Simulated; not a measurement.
# Tl4Sr2, PBE with spin-orbit coupling: a self-consistent calculation at fixed positions

Program: an electronic-structure code (development build), plane waves with its own PAW datasets. The cell is strained, with displaced atoms. It was generated, and needn't be a real material.

## Input

Lengths are in Å, energies in eV and positions fractional. Keys for the starting density, mixing and convergence are left out.

```yaml
crystal:
  lattice:
    - [2.524926, 4.3468, -0.12097]
    - [-2.338848, 4.239368, 0.005411]
    - [-0.204666, -0.108046, 7.878389]
  atoms:
    - { symbol: Tl, position: [0.339352, 0.28135, 0.438142] }
    - { symbol: Tl, position: [0.634135, 0.686197, 0.934588] }
    - { symbol: Tl, position: [0.311597, 0.361757, 0.035898] }
    - { symbol: Tl, position: [0.680096, 0.685517, 0.533362] }
    - { symbol: Sr, position: [0.989205, 0.009071, 0.239758] }
    - { symbol: Sr, position: [0.999541, 0.03562, 0.762687] }
kpoints:
  mp_grid: { grid: [4, 4, 3], shift: [0.5, 0.5, 0.0] }
magnetization:
  noncollinear: true
  spin_orbit: true
scf:
  occupations: { method: fermi_dirac }
hamiltonian:
  pseudopotentials: { kind: paw_fr }
  xc: pbe
basis:
  ecutwfc: 420
```

## Result

- Free energy: -53010.4824 eV per cell, -8835.0804 eV per atom (its zero depends on the PAW datasets)
- Energy extrapolated to zero smearing: -53010.4634 eV per cell
- Valence electrons: 72
- k-points at the start of the run: 24
- Spin: spinor wavefunctions, with every site's spin moment under 0.01 μB

Electrons near each atom are the smooth valence density's integral over a sphere (radii in Å: Tl 1.40, Sr 1.40). The spheres may overlap, only waves up to 11 Å⁻¹ are summed, and the values aren't ionic charges.

| Atom | Electrons |
|---|---|
| Tl 1 | 11.52 |
| Tl 2 | 11.50 |
| Tl 3 | 11.48 |
| Tl 4 | 11.51 |
| Sr 5 | 8.10 |
| Sr 6 | 8.12 |

Long-wave Fourier components of the smooth valence density, as its integral over the cell times exp(-iG·r), in electrons:

| h k l | d, Å | Re | Im |
|---|---|---|---|
| 0 0 1 | 7.869 | 1.09 | 0.05 |
| 1 0 0 | 4.305 | -5.84 | -0.69 |
| 1 1 0 | 4.289 | -8.57 | -2.08 |
| 0 1 0 | 4.150 | -2.54 | -0.89 |
| 0 0 2 | 3.934 | 16.3 | 5.41 |
| 1 0 -1 | 3.873 | 8.78 | -2.20 |
| 1 1 -1 | 3.807 | -4.89 | 0.56 |
| 1 1 1 | 3.726 | 14.5 | 1.46 |
| 0 1 1 | 3.719 | -11.1 | 0.50 |
| 1 0 1 | 3.688 | -7.98 | -3.26 |
| 0 1 -1 | 3.624 | 5.58 | 1.09 |
| 1 0 -2 | 2.992 | -19.9 | 2.44 |
| 1 1 -2 | 2.937 | -23.1 | 3.09 |
| 0 1 2 | 2.901 | -17.1 | 2.01 |

This state isn't known to be the ground state.
